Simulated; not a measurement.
# Sm2Se8Ge2Rb2, PBE: a self-consistent calculation at fixed positions

Program: an electronic-structure code (development build), plane waves with its own PAW datasets. The cell is a known structure type with other elements put in, then strained and with its atoms displaced. It was generated, and needn't be a real material.

## Input

Lengths are in Å, energies in eV and positions fractional. Keys for the starting density, mixing and convergence are left out.

```yaml
crystal:
  lattice:
    - [6.839154, 0.082807, -0.08693]
    - [0.085489, 6.855666, 0.058405]
    - [-2.938297, 0.036819, 8.548352]
  atoms:
    - { symbol: Sm, position: [0.284841, 0.287623, 0.459972] }
    - { symbol: Sm, position: [0.762977, 0.791688, 0.558159] }
    - { symbol: Se, position: [0.493144, 0.037892, 0.726302] }
    - { symbol: Se, position: [0.478053, 0.565059, 0.29393] }
    - { symbol: Se, position: [0.525296, 0.528747, 0.72952] }
    - { symbol: Se, position: [0.473309, 0.016122, 0.274042] }
    - { symbol: Ge, position: [0.260603, 0.78052, 0.683296] }
    - { symbol: Ge, position: [0.756314, 0.267586, 0.317419] }
    - { symbol: Se, position: [0.905352, 0.221004, 0.164306] }
    - { symbol: Se, position: [0.061466, 0.746429, 0.838553] }
    - { symbol: Se, position: [0.080989, 0.696085, 0.406989] }
    - { symbol: Se, position: [0.92739, 0.209067, 0.572823] }
    - { symbol: Rb, position: [0.748878, 0.811035, 0.058075] }
    - { symbol: Rb, position: [0.263437, 0.322172, 0.93467] }
kpoints:
  mp_grid: { grid: [3, 3, 2], shift: [0.5, 0.5, 0.0] }
magnetization:
  spin_polarized: false
scf:
  occupations: { method: fermi_dirac }
  lower_state_search: "off"
hamiltonian:
  pseudopotentials: { kind: paw }
  xc: pbe
basis:
  ecutwfc: 420
```

## Result

- Free energy: -75370.2997 eV per cell, -5383.5928 eV per atom (its zero depends on the PAW datasets)
- Energy extrapolated to zero smearing: -75369.4855 eV per cell
- Valence electrons: 206
- k-points at the start of the run: 10
- Spin: not polarised

Electrons near each atom are the smooth valence density's integral over a sphere (radii in Å: Sm 1.40, Se 1.40, Ge 1.40, Rb 1.40). The spheres may overlap, only waves up to 11 Å⁻¹ are summed, and the values aren't ionic charges.

| Atom | Electrons |
|---|---|
| Sm 1 | 13.63 |
| Sm 2 | 13.68 |
| Se 3 | 15.08 |
| Se 4 | 14.93 |
| Se 5 | 15.06 |
| Se 6 | 15.00 |
| Ge 7 | 13.18 |
| Ge 8 | 13.53 |
| Se 9 | 15.42 |
| Se 10 | 15.15 |
| Se 11 | 15.00 |
| Se 12 | 15.14 |
| Rb 13 | 7.48 |
| Rb 14 | 7.47 |

Long-wave Fourier components of the smooth valence density, as its integral over the cell times exp(-iG·r), in electrons:

| h k l | d, Å | Re | Im |
|---|---|---|---|
| 0 0 1 | 8.509 | -44.7 | 0.52 |
| 0 1 0 | 6.853 | 3.02 | 3.42 |
| 1 0 0 | 6.438 | -9.36 | -0.43 |
| 1 0 -1 | 6.247 | -16.8 | 3.44 |
| 0 1 1 | 5.383 | -28.3 | 4.38 |
| 0 1 -1 | 5.293 | 32.3 | -1.94 |
| 1 1 0 | 4.761 | 14.0 | 9.88 |
| 1 1 -1 | 4.652 | 6.66 | 1.99 |
| 1 -1 0 | 4.626 | -12.4 | 8.90 |
| 1 -1 -1 | 4.582 | -14.8 | -10.8 |
| 1 0 1 | 4.461 | 19.6 | 1.24 |
| 1 0 -2 | 4.274 | 20.3 | 3.25 |
| 0 0 2 | 4.255 | -36.0 | 3.82 |
| 1 1 1 | 3.789 | -10.7 | -3.18 |

This state isn't known to be the ground state.
